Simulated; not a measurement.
# Sn4Co2, RPBE: a self-consistent calculation at fixed positions

Program: an electronic-structure code (development build), plane waves with its own PAW datasets. The cell is strained, with displaced atoms. It was generated, and needn't be a real material.

## Input

Lengths are in Å, energies in eV and positions fractional. Keys for the starting density, mixing and convergence are left out.

```yaml
crystal:
  lattice:
    - [-3.204918, 3.187782, 2.740858]
    - [3.180449, -3.194591, 2.72026]
    - [3.202159, 3.191833, -2.748801]
  atoms:
    - { symbol: Sn, position: [0.709852, 0.185572, 0.868212] }
    - { symbol: Sn, position: [0.168121, 0.371929, 0.571155] }
    - { symbol: Sn, position: [0.326565, 0.880563, 0.229832] }
    - { symbol: Sn, position: [0.771117, 0.609986, 0.466903] }
    - { symbol: Co, position: [0.252338, 0.298759, 0.960407] }
    - { symbol: Co, position: [0.7514, 0.80287, 0.027512] }
kpoints:
  mp_grid: { grid: [4, 4, 4], shift: [0.0, 0.0, 0.0] }
magnetization:
  spin_polarized: false
scf:
  occupations: { method: gaussian, width: 0.0372 }
  lower_state_search: "off"
hamiltonian:
  pseudopotentials: { kind: paw }
  xc: rpbe
basis:
  ecutwfc: 420
```

## Result

- Free energy: -34391.5029 eV per cell, -5731.9171 eV per atom (its zero depends on the PAW datasets)
- Energy extrapolated to zero smearing: -34391.5021 eV per cell
- Valence electrons: 90
- k-points at the start of the run: 36
- Spin: not polarised

Electrons near each atom are the smooth valence density's integral over a sphere (radii in Å: Sn 1.40, Co 1.39). The spheres may overlap, only waves up to 11 Å⁻¹ are summed, and the values aren't ionic charges.

| Atom | Electrons |
|---|---|
| Sn 1 | 12.40 |
| Sn 2 | 12.54 |
| Sn 3 | 12.27 |
| Sn 4 | 12.31 |
| Co 5 | 17.04 |
| Co 6 | 16.74 |

Long-wave Fourier components of the smooth valence density, as its integral over the cell times exp(-iG·r), in electrons:

| h k l | d, Å | Re | Im |
|---|---|---|---|
| 1 -1 0 | 4.514 | 16.3 | 8.23 |
| 0 0 1 | 4.510 | 17.4 | 0.83 |
| 1 0 -1 | 4.168 | -4.00 | -0.75 |
| 0 1 -1 | 4.154 | -5.95 | 2.67 |
| 1 0 0 | 4.144 | -0.96 | 2.05 |
| 0 1 0 | 4.131 | -3.09 | -3.41 |
| 1 -1 -1 | 3.191 | 20.0 | 5.14 |
| 1 -1 1 | 3.190 | 1.89 | 10.9 |
| 1 1 -1 | 2.731 | 6.57 | 13.7 |
| 1 0 -2 | 2.538 | 12.5 | 12.0 |
| 2 -1 -1 | 2.537 | -28.5 | -10.5 |
| 0 1 -2 | 2.535 | -23.3 | -2.59 |
| 2 -1 0 | 2.531 | 14.3 | 4.20 |
| 1 -2 1 | 2.528 | 14.2 | -3.20 |

This state isn't known to be the ground state.
